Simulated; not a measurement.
# Au8In4Cs2, r2SCAN: a self-consistent calculation at fixed positions

Program: an electronic-structure code (development build), plane waves with its own PAW datasets. The cell is a known structure type with other elements put in, at an estimated volume. It was generated, and needn't be a real material.

## Input

Lengths are in Å, energies in eV and positions fractional. Keys for the starting density, mixing and convergence are left out.

```yaml
crystal:
  lattice:
    - [-4.463481, 4.463481, 4.179907]
    - [4.463481, -4.463481, 4.179907]
    - [4.463481, 4.463481, -4.179907]
  atoms:
    - { symbol: Au, position: [0.98644, 0.48644, 0.80394] }
    - { symbol: Au, position: [0.48644, 0.6825, 0.5] }
    - { symbol: Au, position: [0.6825, 0.1825, 0.19606] }
    - { symbol: Au, position: [0.1825, 0.98644, 0.5] }
    - { symbol: Au, position: [0.51356, 0.3175, 0.5] }
    - { symbol: Au, position: [0.01356, 0.51356, 0.19606] }
    - { symbol: Au, position: [0.8175, 0.01356, 0.5] }
    - { symbol: Au, position: [0.3175, 0.8175, 0.80394] }
    - { symbol: In, position: [0.641, 0.141, 0.782] }
    - { symbol: In, position: [0.141, 0.359, 0.5] }
    - { symbol: In, position: [0.359, 0.859, 0.218] }
    - { symbol: In, position: [0.859, 0.641, 0.5] }
    - { symbol: Cs, position: [0.25, 0.25, 0.0] }
    - { symbol: Cs, position: [0.75, 0.75, 0.0] }
kpoints:
  mp_grid: { grid: [3, 3, 3], shift: [0.0, 0.0, 0.0] }
magnetization:
  spin_polarized: false
scf:
  occupations: { method: fermi_dirac }
  lower_state_search: "off"
hamiltonian:
  pseudopotentials: { kind: paw }
  xc: r2scan
basis:
  ecutwfc: 500
```

## Result

- Free energy: -139131.0892 eV per cell, -9937.9349 eV per atom (its zero depends on the PAW datasets)
- Energy extrapolated to zero smearing: -139130.9914 eV per cell
- Valence electrons: 222
- k-points at the start of the run: 6
- Spin: not polarised

Electrons near each atom are the smooth valence density's integral over a sphere (radii in Å: Au 1.40, In 1.40, Cs 1.40). The spheres may overlap, only waves up to 11 Å⁻¹ are summed, and the values aren't ionic charges.

| Atom | Electrons |
|---|---|
| Au 1 | 17.89 |
| Au 2 | 17.89 |
| Au 3 | 17.89 |
| Au 4 | 17.89 |
| Au 5 | 17.89 |
| Au 6 | 17.89 |
| Au 7 | 17.89 |
| Au 8 | 17.89 |
| In 9 | 11.45 |
| In 10 | 11.45 |
| In 11 | 11.45 |
| In 12 | 11.45 |
| Cs 13 | 6.73 |
| Cs 14 | 6.73 |

Long-wave Fourier components of the smooth valence density, as its integral over the cell times exp(-iG·r), in electrons:

| h k l | d, Å | Re | Im |
|---|---|---|---|
| 0 0 1 | 6.312 | -49.7 | 0.00 |
| 1 -1 0 | 6.312 | -49.7 | 0.00 |
| 1 -1 1 | 4.463 | -37.8 | 0.00 |
| 1 -1 -1 | 4.463 | -37.8 | 0.00 |
| 1 1 -1 | 4.180 | -29.3 | 0.00 |
| 0 1 1 | 3.603 | -15.7 | 0.00 |
| 0 1 -2 | 3.603 | 15.7 | 0.00 |
| 1 0 1 | 3.603 | 15.7 | 0.00 |
| 1 0 -2 | 3.603 | -15.7 | 0.00 |
| 1 -2 0 | 3.603 | 15.7 | 0.00 |
| 1 -2 1 | 3.603 | -15.7 | 0.00 |
| 2 -1 0 | 3.603 | -15.7 | 0.00 |
| 2 -1 -1 | 3.603 | 15.7 | 0.00 |
| 0 2 -1 | 3.485 | -4.29 | 0.00 |

This state isn't known to be the ground state.
